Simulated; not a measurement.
# Zn4Ni4Cu8, PBE: a self-consistent calculation at fixed positions

Program: an electronic-structure code (development build), plane waves with its own PAW datasets. The cell is a slab in vacuum. It was generated, and needn't be a real material.

## Input

Lengths are in Å, energies in eV and positions fractional. Keys for the starting density, mixing and convergence are left out.

```yaml
crystal:
  lattice:
    - [3.582871, 0.0, 0.0]
    - [-0.243004, 3.638415, 0.0]
    - [0.0, 0.0, 27.288372]
  atoms:
    - { symbol: Zn, position: [0.989457, 0.494772, 0.098234] }
    - { symbol: Zn, position: [0.043859, 0.495783, 0.232996] }
    - { symbol: Zn, position: [0.040571, 0.5002, 0.359091] }
    - { symbol: Zn, position: [0.028062, 0.45812, 0.497484] }
    - { symbol: Ni, position: [0.987575, 0.995585, 0.033689] }
    - { symbol: Ni, position: [0.03852, 0.004432, 0.162967] }
    - { symbol: Ni, position: [0.04463, 0.975354, 0.300063] }
    - { symbol: Ni, position: [0.06265, 0.961624, 0.433305] }
    - { symbol: Cu, position: [0.500076, 0.501804, 0.03129] }
    - { symbol: Cu, position: [0.510798, 0.506239, 0.166399] }
    - { symbol: Cu, position: [0.559512, 0.482851, 0.300178] }
    - { symbol: Cu, position: [0.56303, 0.45552, 0.434347] }
    - { symbol: Cu, position: [0.520914, 0.008935, 0.10232] }
    - { symbol: Cu, position: [0.516073, 0.998356, 0.228699] }
    - { symbol: Cu, position: [0.52856, 0.977049, 0.363928] }
    - { symbol: Cu, position: [0.557629, 0.982654, 0.498807] }
kpoints:
  mp_grid: { grid: [5, 5, 1], shift: [0.0, 0.5, 0.0] }
magnetization:
  spin_polarized: false
scf:
  occupations: { method: fermi_dirac }
  lower_state_search: "off"
hamiltonian:
  pseudopotentials: { kind: paw }
  xc: pbe
basis:
  ecutwfc: 420
```

## Result

- Free energy: -89634.7966 eV per cell, -5602.1748 eV per atom (its zero depends on the PAW datasets)
- Energy extrapolated to zero smearing: -89634.6805 eV per cell
- Valence electrons: 272
- k-points at the start of the run: 13
- Spin: not polarised

Electrons near each atom are the smooth valence density's integral over a sphere (radii in Å: Zn 1.40, Ni 1.38, Cu 1.40). The spheres may overlap, only waves up to 11 Å⁻¹ are summed, and the values aren't ionic charges.

| Atom | Electrons |
|---|---|
| Zn 1 | 11.72 |
| Zn 2 | 11.66 |
| Zn 3 | 11.70 |
| Zn 4 | 11.46 |
| Ni 5 | 17.49 |
| Ni 6 | 17.86 |
| Ni 7 | 17.88 |
| Ni 8 | 17.76 |
| Cu 9 | 18.52 |
| Cu 10 | 18.94 |
| Cu 11 | 18.93 |
| Cu 12 | 18.82 |
| Cu 13 | 18.89 |
| Cu 14 | 18.84 |
| Cu 15 | 18.87 |
| Cu 16 | 18.60 |

Long-wave Fourier components of the smooth valence density, as its integral over the cell times exp(-iG·r), in electrons:

| h k l | d, Å | Re | Im |
|---|---|---|---|
| 0 0 1 | 27.288 | -12.4 | -162 |
| 0 0 2 | 13.644 | 16.2 | -3.82 |
| 0 0 3 | 9.096 | -13.5 | -51.5 |
| 0 0 4 | 6.822 | 15.7 | -5.35 |
| 0 0 5 | 5.458 | -14.0 | -25.7 |
| 0 0 6 | 4.548 | 26.0 | -1.23 |
| 0 0 7 | 3.898 | 0.77 | -37.5 |
| 0 1 0 | 3.638 | 22.2 | 0.88 |
| 0 1 1 | 3.607 | -3.56 | -13.3 |
| 0 1 -1 | 3.607 | -6.51 | 12.3 |
| 1 0 0 | 3.575 | -28.6 | 6.85 |
| 1 0 1 | 3.545 | 4.28 | 13.9 |
| 1 0 -1 | 3.545 | 2.67 | -20.4 |
| 0 1 2 | 3.516 | -1.00 | -4.71 |

This state isn't known to be the ground state.
